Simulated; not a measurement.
# Ba2Al2Ge2H2, a composed functional: a self-consistent calculation at fixed positions

Program: an electronic-structure code (development build), plane waves with its own PAW datasets. The cell is strained, with displaced atoms. It was generated, and needn't be a real material.

## Input

Lengths are in Å, energies in eV and positions fractional. Keys for the starting density, mixing and convergence are left out.

```yaml
crystal:
  lattice:
    - [2.197489, 3.773129, -5.344974]
    - [-2.122653, 3.603714, -0.091044]
    - [2.351846, 3.60983, 5.291461]
  atoms:
    - { symbol: Ba, position: [0.97365, 0.01912, 0.989409] }
    - { symbol: Ba, position: [0.471512, 0.013605, 0.499143] }
    - { symbol: Al, position: [0.055969, 0.644912, 0.612162] }
    - { symbol: Al, position: [0.58483, 0.63351, 0.105507] }
    - { symbol: Ge, position: [0.445446, 0.300912, 0.909463] }
    - { symbol: Ge, position: [0.943342, 0.319563, 0.403435] }
    - { symbol: H, position: [0.386268, 0.657518, 0.255977] }
    - { symbol: H, position: [0.867905, 0.661834, 0.777935] }
kpoints:
  mp_grid: { grid: [3, 5, 3], shift: [0.0, 0.5, 0.5] }
magnetization:
  spin_polarized: false
scf:
  occupations: { method: fermi_dirac, width: 0.0239 }
  lower_state_search: "off"
hamiltonian:
  pseudopotentials: { kind: paw }
  xc:
    exchange: { pbe: { weight: 1.0, kappa: 1.1, mu: 0.1522 } }
    correlation: lda
basis:
  ecutwfc: 420
```

## Result

- Free energy: -21614.6502 eV per cell, -2701.8313 eV per atom (its zero depends on the PAW datasets)
- Energy extrapolated to zero smearing: -21614.6502 eV per cell
- Valence electrons: 56
- k-points at the start of the run: 23
- Spin: not polarised

Electrons near each atom are the smooth valence density's integral over a sphere (radii in Å: Ba 1.40, Al 1.40, Ge 1.40, H 0.66). The spheres may overlap, only waves up to 11 Å⁻¹ are summed, and the values aren't ionic charges.

| Atom | Electrons |
|---|---|
| Ba 1 | 7.42 |
| Ba 2 | 7.40 |
| Al 3 | 2.15 |
| Al 4 | 2.21 |
| Ge 5 | 13.13 |
| Ge 6 | 13.16 |
| H 7 | 0.69 |
| H 8 | 0.70 |

Long-wave Fourier components of the smooth valence density, as its integral over the cell times exp(-iG·r), in electrons:

| h k l | d, Å | Re | Im |
|---|---|---|---|
| 0 0 1 | 6.245 | 0.44 | 0.10 |
| 1 0 0 | 6.191 | 0.01 | 0.47 |
| 1 0 -1 | 5.314 | -12.5 | 5.64 |
| 1 1 0 | 3.946 | -1.28 | -0.33 |
| 0 1 1 | 3.834 | 0.70 | 0.44 |
| 1 0 1 | 3.833 | -5.50 | -12.5 |
| 0 1 0 | 3.695 | -0.83 | -18.3 |
| 1 1 1 | 3.644 | -3.63 | 16.0 |
| 1 0 -2 | 3.228 | -0.25 | -1.03 |
| 2 0 -1 | 3.205 | 0.01 | -0.19 |
| 0 0 2 | 3.123 | 13.7 | 18.2 |
| 2 0 0 | 3.095 | 22.9 | 15.9 |
| 1 1 -1 | 3.095 | 19.9 | 17.3 |
| 2 1 0 | 3.052 | 11.9 | -16.8 |

This state isn't known to be the ground state.
